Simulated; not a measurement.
# ZnIn2Te4, a composed functional: a self-consistent calculation at fixed positions

Program: an electronic-structure code (development build), plane waves with its own PAW datasets. The cell is a known structure type with other elements put in, at an estimated volume. It was generated, and needn't be a real material.

## Input

Lengths are in Å, energies in eV and positions fractional. Keys for the starting density, mixing and convergence are left out.

```yaml
crystal:
  lattice:
    - [0.0, 6.141165, 0.0]
    - [6.141165, 0.0, 0.0]
    - [3.070583, 3.070583, -6.136711]
  atoms:
    - { symbol: Zn, position: [0.0, 0.0, 0.0] }
    - { symbol: In, position: [0.5, 0.5, 0.0] }
    - { symbol: In, position: [0.75, 0.25, 0.5] }
    - { symbol: Te, position: [0.37, 0.39, 0.74] }
    - { symbol: Te, position: [0.61, 0.11, 0.26] }
    - { symbol: Te, position: [0.89, 0.87, 0.74] }
    - { symbol: Te, position: [0.13, 0.63, 0.26] }
kpoints:
  mp_grid: { grid: [4, 4, 3], shift: [0.5, 0.5, 0.0] }
magnetization:
  spin_polarized: false
scf:
  occupations: { method: fermi_dirac, width: 0.0942 }
  lower_state_search: "off"
hamiltonian:
  pseudopotentials: { kind: paw }
  xc:
    exchange: { pbe: { weight: 1.0, kappa: 1.295, mu: 0.2065 } }
    correlation: lyp
basis:
  ecutwfc: 420
```

## Result

- Free energy: -42379.6492 eV per cell, -6054.2356 eV per atom (its zero depends on the PAW datasets)
- Energy extrapolated to zero smearing: -42379.6492 eV per cell
- Valence electrons: 102
- k-points at the start of the run: 24
- Spin: not polarised

Electrons near each atom are the smooth valence density's integral over a sphere (radii in Å: Zn 1.40, In 1.40, Te 1.40). The spheres may overlap, only waves up to 11 Å⁻¹ are summed, and the values aren't ionic charges.

| Atom | Electrons |
|---|---|
| Zn 1 | 11.18 |
| In 2 | 11.60 |
| In 3 | 11.62 |
| Te 4 | 14.24 |
| Te 5 | 14.24 |
| Te 6 | 14.24 |
| Te 7 | 14.24 |

Long-wave Fourier components of the smooth valence density, as its integral over the cell times exp(-iG·r), in electrons:

| h k l | d, Å | Re | Im |
|---|---|---|---|
| 0 0 1 | 6.137 | 7.30 | 0.00 |
| 0 1 1 | 5.492 | -0.13 | 8.17 |
| 1 0 1 | 5.492 | -0.13 | -8.17 |
| 0 1 0 | 5.492 | -0.13 | -8.17 |
| 1 0 0 | 5.492 | -0.13 | 8.17 |
| 1 1 1 | 4.343 | 9.55 | 0.00 |
| 1 -1 0 | 4.343 | 9.55 | 0.00 |
| 1 1 0 | 3.545 | 26.4 | 42.8 |
| 1 1 2 | 3.545 | 26.4 | -42.8 |
| 1 -1 1 | 3.545 | 26.4 | 42.8 |
| 1 -1 -1 | 3.545 | 26.4 | -42.8 |
| 0 1 -1 | 3.405 | 0.67 | 9.86 |
| 1 0 -1 | 3.405 | 0.67 | -9.86 |
| 0 1 2 | 3.405 | 0.67 | -9.86 |

This state isn't known to be the ground state.
